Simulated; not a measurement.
# B6AsRb, a composed functional: a self-consistent calculation at fixed positions

Program: an electronic-structure code (development build), plane waves with its own PAW datasets. The cell is a known structure type with other elements put in, at an estimated volume. It was generated, and needn't be a real material.

## Input

Lengths are in Å, energies in eV and positions fractional. Keys for the starting density, mixing and convergence are left out.

```yaml
crystal:
  lattice:
    - [3.43883, 1.98541, 2.256073]
    - [-3.43883, 1.98541, 2.256073]
    - [0.0, -3.970819, 2.256073]
  atoms:
    - { symbol: B, position: [0.269, 0.269, 0.918] }
    - { symbol: B, position: [0.918, 0.269, 0.269] }
    - { symbol: B, position: [0.269, 0.918, 0.269] }
    - { symbol: B, position: [0.731, 0.731, 0.082] }
    - { symbol: B, position: [0.082, 0.731, 0.731] }
    - { symbol: B, position: [0.731, 0.082, 0.731] }
    - { symbol: As, position: [0.0, 0.0, 0.0] }
    - { symbol: Rb, position: [0.5, 0.5, 0.5] }
kpoints:
  mp_grid: { grid: [4, 4, 4], shift: [0.5, 0.5, 0.5] }
magnetization:
  spin_polarized: false
scf:
  occupations: { method: fermi_dirac }
  lower_state_search: "off"
hamiltonian:
  pseudopotentials: { kind: paw }
  xc: { exchange: { rpbe: 0.33, pbe: 0.67 }, correlation: lyp }
basis:
  ecutwfc: 420
```

## Result

- Free energy: -9034.3547 eV per cell, -1129.2943 eV per atom (its zero depends on the PAW datasets)
- Energy extrapolated to zero smearing: -9034.2885 eV per cell
- Valence electrons: 42
- k-points at the start of the run: 10
- Spin: not polarised

Electrons near each atom are the smooth valence density's integral over a sphere (radii in Å: B 1.15, As 1.40, Rb 1.40). The spheres may overlap, only waves up to 11 Å⁻¹ are summed, and the values aren't ionic charges.

| Atom | Electrons |
|---|---|
| B 1 | 2.85 |
| B 2 | 2.85 |
| B 3 | 2.85 |
| B 4 | 2.85 |
| B 5 | 2.85 |
| B 6 | 2.85 |
| As 7 | 16.95 |
| Rb 8 | 7.89 |

Long-wave Fourier components of the smooth valence density, as its integral over the cell times exp(-iG·r), in electrons:

| h k l | d, Å | Re | Im |
|---|---|---|---|
| 0 0 1 | 4.471 | 8.67 | 0.00 |
| 0 1 0 | 4.471 | 8.67 | 0.00 |
| 1 0 0 | 4.471 | 8.67 | 0.00 |
| 0 1 -1 | 3.439 | 15.2 | 0.00 |
| 1 0 -1 | 3.439 | 15.2 | 0.00 |
| 1 -1 0 | 3.439 | 15.2 | 0.00 |
| 0 1 1 | 2.942 | 13.5 | 0.00 |
| 1 0 1 | 2.942 | 13.5 | 0.00 |
| 1 1 0 | 2.942 | 13.5 | 0.00 |
| 1 1 -1 | 2.726 | 8.15 | 0.00 |
| 1 -1 1 | 2.726 | 8.15 | 0.00 |
| 1 -1 -1 | 2.726 | 8.15 | 0.00 |
| 1 1 1 | 2.256 | 1.41 | 0.00 |
| 0 0 2 | 2.236 | 8.71 | 0.00 |

This state isn't known to be the ground state.
